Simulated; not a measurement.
# Ba2LaNiO6, revPBE: a self-consistent calculation at fixed positions

Program: an electronic-structure code (development build), plane waves with its own PAW datasets. The cell is a known structure type with other elements put in, at an estimated volume. It was generated, and needn't be a real material.

## Input

Lengths are in Å, energies in eV and positions fractional. Keys for the starting density, mixing and convergence are left out.

```yaml
crystal:
  lattice:
    - [1.71190371, 2.97001939, 4.82044405]
    - [1.71190371, -2.97001939, 4.82044405]
    - [3.42396403, 0.0, -4.82044405]
  atoms:
    - { symbol: Ba, position: [0.2524, 0.2524, 0.7546] }
    - { symbol: Ba, position: [0.7476, 0.7476, 0.2454] }
    - { symbol: La, position: [0.0, 0.0, 0.0] }
    - { symbol: Ni, position: [0.5, 0.5, 0.5], spin: 2.0 }
    - { symbol: O, position: [0.281, 0.281, 0.356] }
    - { symbol: O, position: [0.719, 0.719, 0.644] }
    - { symbol: O, position: [0.274, 0.758, 0.7323] }
    - { symbol: O, position: [0.242, 0.726, 0.2677] }
    - { symbol: O, position: [0.726, 0.242, 0.2677] }
    - { symbol: O, position: [0.758, 0.274, 0.7323] }
kpoints:
  mp_grid: { grid: [4, 4, 4], shift: [0.0, 0.0, 0.0] }
magnetization:
  spin_polarized: true
scf:
  occupations: { method: fermi_dirac, width: 0.0106 }
hamiltonian:
  pseudopotentials: { kind: paw }
  xc: revpbe
basis:
  ecutwfc: 420
```

## Result

- Free energy: -27430.7850 eV per cell, -2743.0785 eV per atom (its zero depends on the PAW datasets)
- Energy extrapolated to zero smearing: -27430.7833 eV per cell
- Valence electrons: 85
- k-points at the start of the run: 24
- Spin: collinear
- Total spin moment of the cell: about 1.0 μB

Electrons near each atom are the smooth valence density's integral over a sphere (radii in Å: Ba 1.40, La 1.40, Ni 1.38, O 0.95). The spheres may overlap, only waves up to 11 Å⁻¹ are summed, and the values aren't ionic charges. The spin moments are the program's own, from other spheres that don't overlap.

| Atom | Electrons | Spin moment, μB |
|---|---|---|
| Ba 1 | 7.38 | 0.01 |
| Ba 2 | 7.38 | 0.01 |
| La 3 | 8.53 | 0.01 |
| Ni 4 | 18.62 | 0.12 |
| O 5 | 5.61 | 0.17 |
| O 6 | 5.61 | 0.17 |
| O 7 | 5.61 | 0.11 |
| O 8 | 5.61 | 0.11 |
| O 9 | 5.61 | 0.11 |
| O 10 | 5.61 | 0.11 |

Long-wave Fourier components of the smooth valence density, as its integral over the cell times exp(-iG·r), in electrons:

| h k l | d, Å | Re | Im |
|---|---|---|---|
| 0 1 0 | 4.845 | -11.9 | 0.00 |
| 1 0 0 | 4.845 | -11.9 | 0.00 |
| 0 0 1 | 4.840 | -17.4 | 0.00 |
| 1 1 -1 | 4.820 | -12.3 | 0.00 |
| 0 1 -1 | 4.191 | 20.0 | 0.00 |
| 1 0 -1 | 4.191 | 20.0 | 0.00 |
| 1 1 0 | 4.187 | 21.3 | 0.00 |
| 1 -1 0 | 2.970 | 15.1 | 0.00 |
| 0 1 1 | 2.966 | 18.1 | 0.00 |
| 1 0 1 | 2.966 | 18.1 | 0.00 |
| 1 2 -1 | 2.958 | 15.4 | 0.00 |
| 2 1 -1 | 2.958 | 15.4 | 0.00 |
| 1 1 -2 | 2.956 | 12.8 | 0.00 |
| 1 -1 1 | 2.531 | -12.3 | 0.00 |

This state isn't known to be the ground state.
